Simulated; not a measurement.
# Zr2SiF6, HSE06: a self-consistent calculation at fixed positions

Program: an electronic-structure code (development build), plane waves with its own PAW datasets. The cell is a known structure type with other elements put in, at an estimated volume. It was generated, and needn't be a real material.

## Input

Lengths are in Å, energies in eV and positions fractional. Keys for the starting density, mixing and convergence are left out.

```yaml
crystal:
  lattice:
    - [0.0, 3.718623, 3.718623]
    - [3.718623, 0.0, 3.718623]
    - [3.718623, 3.718623, 0.0]
  atoms:
    - { symbol: Zr, position: [0.25, 0.25, 0.25] }
    - { symbol: Zr, position: [0.75, 0.75, 0.75] }
    - { symbol: Si, position: [0.0, 0.0, 0.0] }
    - { symbol: F, position: [0.794, 0.206, 0.206] }
    - { symbol: F, position: [0.206, 0.794, 0.206] }
    - { symbol: F, position: [0.206, 0.794, 0.794] }
    - { symbol: F, position: [0.794, 0.206, 0.794] }
    - { symbol: F, position: [0.206, 0.206, 0.794] }
    - { symbol: F, position: [0.794, 0.794, 0.206] }
kpoints:
  mp_grid: { grid: [3, 3, 3], shift: [0, 0, 0] }
magnetization:
  spin_polarized: false
scf:
  occupations: { method: cold, width: 0.1405 }
hamiltonian:
  pseudopotentials: { kind: paw }
  xc: hse06
basis:
  ecutwfc: 420
```

## Result

The hybrid ran on the mesh above. Its free energy and density were then corrected to a 4×4×4 mesh, by adding the change that a PBE run showed between the two meshes.

- Free energy: -13851.1341 eV per cell, -1539.0149 eV per atom (its zero depends on the PAW datasets)
- Valence electrons: 70
- k-points at the start of the run: 4
- Spin: not polarised

Electrons near each atom are the smooth valence density's integral over a sphere (radii in Å: Zr 1.40, Si 1.40, F 0.96). The spheres may overlap, only waves up to 11 Å⁻¹ are summed, and the values aren't ionic charges.

| Atom | Electrons |
|---|---|
| Zr 1 | 9.99 |
| Zr 2 | 9.99 |
| Si 3 | 13.62 |
| F 4 | 6.98 |
| F 5 | 6.98 |
| F 6 | 6.98 |
| F 7 | 6.98 |
| F 8 | 6.98 |
| F 9 | 6.98 |

Long-wave Fourier components of the smooth valence density, as its integral over the cell times exp(-iG·r), in electrons:

| h k l | d, Å | Re | Im |
|---|---|---|---|
| 0 0 1 | 4.294 | 12.1 | 0.00 |
| 0 1 0 | 4.294 | 12.1 | 0.00 |
| 1 0 0 | 4.294 | 12.1 | 0.00 |
| 1 1 1 | 4.294 | 12.1 | 0.00 |
| 0 1 1 | 3.719 | 0.36 | 0.00 |
| 1 0 1 | 3.719 | 0.36 | 0.00 |
| 1 1 0 | 3.719 | 0.36 | 0.00 |
| 0 1 -1 | 2.630 | 3.58 | 0.00 |
| 1 0 -1 | 2.630 | 3.58 | 0.00 |
| 1 1 2 | 2.630 | 3.58 | 0.00 |
| 1 2 1 | 2.630 | 3.58 | 0.00 |
| 1 -1 0 | 2.630 | 3.58 | 0.00 |
| 2 1 1 | 2.630 | 3.58 | 0.00 |
| 0 1 2 | 2.242 | -1.43 | 0.00 |

This state isn't known to be the ground state.
